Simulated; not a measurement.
# H8Nd4Mn, r2SCAN: a self-consistent calculation at fixed positions

Program: an electronic-structure code (development build), plane waves with its own PAW datasets. The cell is a crystal's, with a point defect. It was generated, and needn't be a real material.

## Input

Lengths are in Å, energies in eV and positions fractional. Keys for the starting density, mixing and convergence are left out.

```yaml
crystal:
  lattice:
    - [-5.566538, -0.006485, -0.027714]
    - [0.027714, -0.002798, 5.423656]
    - [2.803611, 5.544024, 2.722887]
  atoms:
    - { symbol: H, position: [0.873222, 0.134838, 0.250604] }
    - { symbol: H, position: [0.366672, 0.643265, 0.237727] }
    - { symbol: H, position: [0.631439, 0.89341, 0.726539] }
    - { symbol: H, position: [0.12845, 0.373015, 0.753648] }
    - { symbol: H, position: [0.627999, 0.412022, 0.722469] }
    - { symbol: H, position: [0.117208, 0.837935, 0.771606] }
    - { symbol: H, position: [0.885318, 0.638022, 0.251087] }
    - { symbol: H, position: [0.3718, 0.113572, 0.246988] }
    - { symbol: Nd, position: [0.033892, 0.966957, 0.031181] }
    - { symbol: Nd, position: [0.511171, 0.485824, 0.027261] }
    - { symbol: Nd, position: [0.753879, 0.755022, 0.513894] }
    - { symbol: Nd, position: [0.26356, 0.246816, 0.490188] }
    - { symbol: Mn, position: [0.969644, 0.542596, 0.005988] }
kpoints:
  mp_grid: { grid: [4, 4, 3], shift: [0.0, 0.5, 0.0] }
magnetization:
  spin_polarized: false
scf:
  occupations: { method: fermi_dirac, width: 0.1015 }
  lower_state_search: standard
hamiltonian:
  pseudopotentials: { kind: paw }
  xc: r2scan
total_charge: -2
basis:
  ecutwfc: 500
```

## Result

- Free energy: -33382.4589 eV per cell, -2567.8815 eV per atom (its zero depends on the PAW datasets)
- Energy extrapolated to zero smearing: -33381.8229 eV per cell
- Valence electrons: 81
- k-points at the start of the run: 24
- Spin: not polarised

Electrons near each atom are the smooth valence density's integral over a sphere (radii in Å: H 0.66, Nd 1.40, Mn 1.40). The spheres may overlap, only waves up to 11 Å⁻¹ are summed, and the values aren't ionic charges.

| Atom | Electrons |
|---|---|
| H 1 | 0.69 |
| H 2 | 0.71 |
| H 3 | 0.69 |
| H 4 | 0.66 |
| H 5 | 0.68 |
| H 6 | 0.69 |
| H 7 | 0.69 |
| H 8 | 0.71 |
| Nd 9 | 11.89 |
| Nd 10 | 11.76 |
| Nd 11 | 11.74 |
| Nd 12 | 11.70 |
| Mn 13 | 15.03 |

Long-wave Fourier components of the smooth valence density, as its integral over the cell times exp(-iG·r), in electrons:

| h k l | d, Å | Re | Im |
|---|---|---|---|
| 0 0 1 | 5.542 | 13.0 | -4.27 |
| 1 0 -1 | 4.979 | 15.3 | 1.26 |
| 1 0 0 | 4.970 | 12.1 | 1.02 |
| 0 1 0 | 4.874 | -12.3 | 5.00 |
| 0 1 1 | 4.870 | -14.4 | 4.66 |
| 1 -1 -1 | 3.904 | -10.6 | -7.26 |
| 1 1 0 | 3.865 | -11.9 | 2.22 |
| 1 -1 -2 | 3.193 | 18.3 | -4.89 |
| 1 -1 0 | 3.190 | 17.4 | -9.48 |
| 1 1 -1 | 3.174 | 17.1 | 2.53 |
| 1 1 1 | 3.167 | 16.7 | -2.18 |
| 1 0 -2 | 3.082 | 7.45 | 1.72 |
| 1 0 1 | 3.075 | 9.68 | 0.24 |
| 0 1 -1 | 3.055 | -9.90 | 3.80 |

This state isn't known to be the ground state.
